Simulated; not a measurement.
# ZnO4C4H4, a composed functional: a self-consistent calculation at fixed positions

Program: an electronic-structure code (development build), plane waves with its own PAW datasets. The cell is a crystal's, with a point defect. It was generated, and needn't be a real material.

## Input

Lengths are in Å, energies in eV and positions fractional. Keys for the starting density, mixing and convergence are left out.

```yaml
crystal:
  lattice:
    - [3.932136, 3.050439, 0.034252]
    - [3.812704, -2.899062, 0.045267]
    - [1.96481, 0.050533, -5.820897]
  atoms:
    - { symbol: Zn, position: [0.998859, 0.996765, 0.004796] }
    - { symbol: O, position: [0.802206, 0.19282, 0.752822] }
    - { symbol: O, position: [0.805534, 0.182847, 0.258721] }
    - { symbol: C, position: [0.384777, 0.408527, 0.58774] }
    - { symbol: C, position: [0.597736, 0.595282, 0.423355] }
    - { symbol: H, position: [0.233794, 0.534665, 0.671138] }
    - { symbol: H, position: [0.457571, 0.763347, 0.325362] }
    - { symbol: H, position: [0.30544, 0.298587, 0.507846] }
    - { symbol: O, position: [0.71331, 0.71206, 0.494071] }
    - { symbol: C, position: [0.538573, 0.183799, 0.754848] }
    - { symbol: C, position: [0.805945, 0.45544, 0.241352] }
    - { symbol: H, position: [0.394758, 0.02891, 0.900029] }
    - { symbol: O, position: [0.978985, 0.588813, 0.09659] }
kpoints:
  mp_grid: { grid: [4, 4, 3], shift: [0.0, 0.0, 0.5] }
magnetization:
  spin_polarized: false
scf:
  occupations: { method: fermi_dirac, width: 0.022 }
  lower_state_search: "off"
hamiltonian:
  pseudopotentials: { kind: paw }
  xc:
    exchange: { pbe: { weight: 1.0, kappa: 1.147, mu: 0.1442 } }
    correlation: pbesol
total_charge: 1
basis:
  ecutwfc: 420
```

## Result

- Free energy: -6596.2700 eV per cell, -507.4054 eV per atom (its zero depends on the PAW datasets)
- Energy extrapolated to zero smearing: -6596.2656 eV per cell
- Valence electrons: 55
- k-points at the start of the run: 26
- Spin: not polarised

Electrons near each atom are the smooth valence density's integral over a sphere (radii in Å: Zn 1.40, O 0.95, C 1.06, H 0.66). The spheres may overlap, only waves up to 11 Å⁻¹ are summed, and the values aren't ionic charges.

| Atom | Electrons |
|---|---|
| Zn 1 | 11.59 |
| O 2 | 5.78 |
| O 3 | 5.89 |
| C 4 | 4.88 |
| C 5 | 6.02 |
| H 6 | 1.04 |
| H 7 | 0.82 |
| H 8 | 0.97 |
| O 9 | 6.12 |
| C 10 | 4.45 |
| C 11 | 5.57 |
| H 12 | 0.75 |
| O 13 | 5.96 |

Long-wave Fourier components of the smooth valence density, as its integral over the cell times exp(-iG·r), in electrons:

| h k l | d, Å | Re | Im |
|---|---|---|---|
| 0 0 1 | 5.841 | 2.63 | -2.91 |
| 1 0 0 | 4.710 | 9.24 | 17.0 |
| 0 1 0 | 4.545 | 1.09 | -5.03 |
| 1 0 1 | 4.091 | 23.9 | -9.95 |
| 0 1 1 | 3.967 | 17.9 | 2.67 |
| 1 1 0 | 3.680 | 10.1 | 1.13 |
| 1 1 1 | 3.668 | 0.77 | 4.71 |
| 1 0 -1 | 3.351 | 12.7 | 2.77 |
| 0 1 -1 | 3.299 | 5.98 | -6.53 |
| 1 -1 0 | 2.973 | 4.96 | 0.60 |
| 0 0 2 | 2.920 | 3.82 | -3.54 |
| 1 1 -1 | 2.753 | 12.6 | 1.43 |
| 1 0 2 | 2.742 | 2.65 | -11.3 |
| 1 1 2 | 2.737 | 1.27 | 1.88 |

This state isn't known to be the ground state.
